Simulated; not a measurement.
# Ba2CoInO6, r2SCAN: a self-consistent calculation at fixed positions

Program: an electronic-structure code (development build), plane waves with its own PAW datasets. The cell is a known structure type with other elements put in, then strained and with its atoms displaced. It was generated, and needn't be a real material.

## Input

Lengths are in Å, energies in eV and positions fractional. Keys for the starting density, mixing and convergence are left out.

```yaml
crystal:
  lattice:
    - [0.005244, 3.96952, 3.985748]
    - [3.971527, 0.002321, 3.988671]
    - [3.968669, 3.969584, 0.005179]
  atoms:
    - { symbol: Ba, position: [0.237657, 0.265048, 0.277847] }
    - { symbol: Ba, position: [0.739397, 0.736085, 0.769062] }
    - { symbol: Co, position: [0.486868, 0.540848, 0.556601] }
    - { symbol: In, position: [0.004963, 0.98249, 0.002406] }
    - { symbol: O, position: [0.741543, 0.236231, 0.28203] }
    - { symbol: O, position: [0.289685, 0.779791, 0.204589] }
    - { symbol: O, position: [0.216356, 0.739605, 0.752218] }
    - { symbol: O, position: [0.751561, 0.264545, 0.77319] }
    - { symbol: O, position: [0.220448, 0.254966, 0.745081] }
    - { symbol: O, position: [0.767116, 0.741252, 0.206263] }
kpoints:
  mp_grid: { grid: [4, 4, 4], shift: [0.0, 0.5, 0.0] }
magnetization:
  spin_polarized: false
scf:
  occupations: { method: fermi_dirac }
  lower_state_search: "off"
hamiltonian:
  pseudopotentials: { kind: paw }
  xc: r2scan
basis:
  ecutwfc: 500
```

## Result

- Free energy: -26083.1813 eV per cell, -2608.3181 eV per atom (its zero depends on the PAW datasets)
- Energy extrapolated to zero smearing: -26083.0522 eV per cell
- Valence electrons: 86
- k-points at the start of the run: 32
- Spin: not polarised

Electrons near each atom are the smooth valence density's integral over a sphere (radii in Å: Ba 1.40, Co 1.39, In 1.40, O 0.95). The spheres may overlap, only waves up to 11 Å⁻¹ are summed, and the values aren't ionic charges.

| Atom | Electrons |
|---|---|
| Ba 1 | 7.46 |
| Ba 2 | 7.50 |
| Co 3 | 17.50 |
| In 4 | 12.70 |
| O 5 | 5.59 |
| O 6 | 5.68 |
| O 7 | 5.91 |
| O 8 | 5.75 |
| O 9 | 5.67 |
| O 10 | 5.73 |

Long-wave Fourier components of the smooth valence density, as its integral over the cell times exp(-iG·r), in electrons:

| h k l | d, Å | Re | Im |
|---|---|---|---|
| 1 1 1 | 4.593 | -2.75 | 7.35 |
| 0 1 0 | 4.590 | -5.18 | 4.61 |
| 0 0 1 | 4.585 | -1.48 | 5.33 |
| 1 0 0 | 4.585 | -3.43 | -1.09 |
| 1 1 0 | 3.985 | 21.9 | -3.52 |
| 1 0 1 | 3.968 | 22.0 | -0.57 |
| 0 1 1 | 3.967 | 20.1 | -4.28 |
| 1 2 1 | 2.814 | 12.6 | -14.0 |
| 2 1 1 | 2.813 | 15.5 | -2.34 |
| 0 1 -1 | 2.811 | 16.6 | 7.46 |
| 1 0 -1 | 2.809 | 15.2 | 3.59 |
| 1 1 2 | 2.807 | 11.8 | -6.15 |
| 1 -1 0 | 2.805 | 15.5 | 3.10 |
| 2 2 1 | 2.403 | -6.11 | 7.72 |

This state isn't known to be the ground state.
